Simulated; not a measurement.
# SnCs2Cl6Na, B3LYP: a self-consistent calculation at fixed positions

Program: an electronic-structure code (development build), plane waves with its own PAW datasets. The cell is a known structure type with other elements put in, at an estimated volume. It was generated, and needn't be a real material.

## Input

Lengths are in Å, energies in eV and positions fractional. Keys for the starting density, mixing and convergence are left out.

```yaml
crystal:
  lattice:
    - [0.0, 5.312557, 5.312557]
    - [5.312557, 0.0, 5.312557]
    - [5.312557, 5.312557, 0.0]
  atoms:
    - { symbol: Sn, position: [0.5, 0.5, 0.5] }
    - { symbol: Cs, position: [0.25, 0.25, 0.25] }
    - { symbol: Cs, position: [0.75, 0.75, 0.75] }
    - { symbol: Cl, position: [0.73859, 0.26141, 0.26141] }
    - { symbol: Cl, position: [0.26141, 0.73859, 0.26141] }
    - { symbol: Cl, position: [0.26141, 0.73859, 0.73859] }
    - { symbol: Cl, position: [0.73859, 0.26141, 0.73859] }
    - { symbol: Cl, position: [0.26141, 0.26141, 0.73859] }
    - { symbol: Cl, position: [0.73859, 0.73859, 0.26141] }
    - { symbol: Na, position: [0.0, 0.0, 0.0] }
kpoints:
  mp_grid: { grid: [2, 2, 2], shift: [0, 0, 0] }
magnetization:
  spin_polarized: false
scf:
  occupations: { method: methfessel_paxton, width: 0.0321 }
hamiltonian:
  pseudopotentials: { kind: paw }
  xc: b3lyp
basis:
  ecutwfc: 420
```

## Result

The hybrid ran on the mesh above. Its free energy and density were then corrected to a 3×3×3 mesh, by adding the change that a BLYP run showed between the two meshes.

- Free energy: -25427.3802 eV per cell, -2542.7380 eV per atom (its zero depends on the PAW datasets)
- Valence electrons: 83
- k-points at the start of the run: 3
- Spin: not polarised

Electrons near each atom are the smooth valence density's integral over a sphere (radii in Å: Sn 1.40, Cs 1.40, Cl 1.28, Na 1.40). The spheres may overlap, only waves up to 11 Å⁻¹ are summed, and the values aren't ionic charges.

| Atom | Electrons |
|---|---|
| Sn 1 | 12.17 |
| Cs 2 | 6.67 |
| Cs 3 | 6.67 |
| Cl 4 | 6.25 |
| Cl 5 | 6.25 |
| Cl 6 | 6.25 |
| Cl 7 | 6.25 |
| Cl 8 | 6.25 |
| Cl 9 | 6.25 |
| Na 10 | 8.27 |

Long-wave Fourier components of the smooth valence density, as its integral over the cell times exp(-iG·r), in electrons:

| h k l | d, Å | Re | Im |
|---|---|---|---|
| 0 0 1 | 6.134 | -6.28 | 0.00 |
| 0 1 0 | 6.134 | -6.28 | 0.00 |
| 1 0 0 | 6.134 | -6.28 | 0.00 |
| 1 1 1 | 6.134 | -6.28 | 0.00 |
| 0 1 1 | 5.313 | 18.5 | 0.00 |
| 1 0 1 | 5.313 | 18.5 | 0.00 |
| 1 1 0 | 5.313 | 18.5 | 0.00 |
| 1 -1 0 | 3.756 | 16.2 | 0.00 |
| 1 2 1 | 3.756 | 16.2 | 0.00 |
| 2 1 1 | 3.756 | 16.2 | 0.00 |
| 0 1 -1 | 3.756 | 16.2 | 0.00 |
| 1 0 -1 | 3.756 | 16.2 | 0.00 |
| 1 1 2 | 3.756 | 16.2 | 0.00 |
| 1 -1 1 | 3.204 | -1.14 | 0.00 |

This state isn't known to be the ground state.
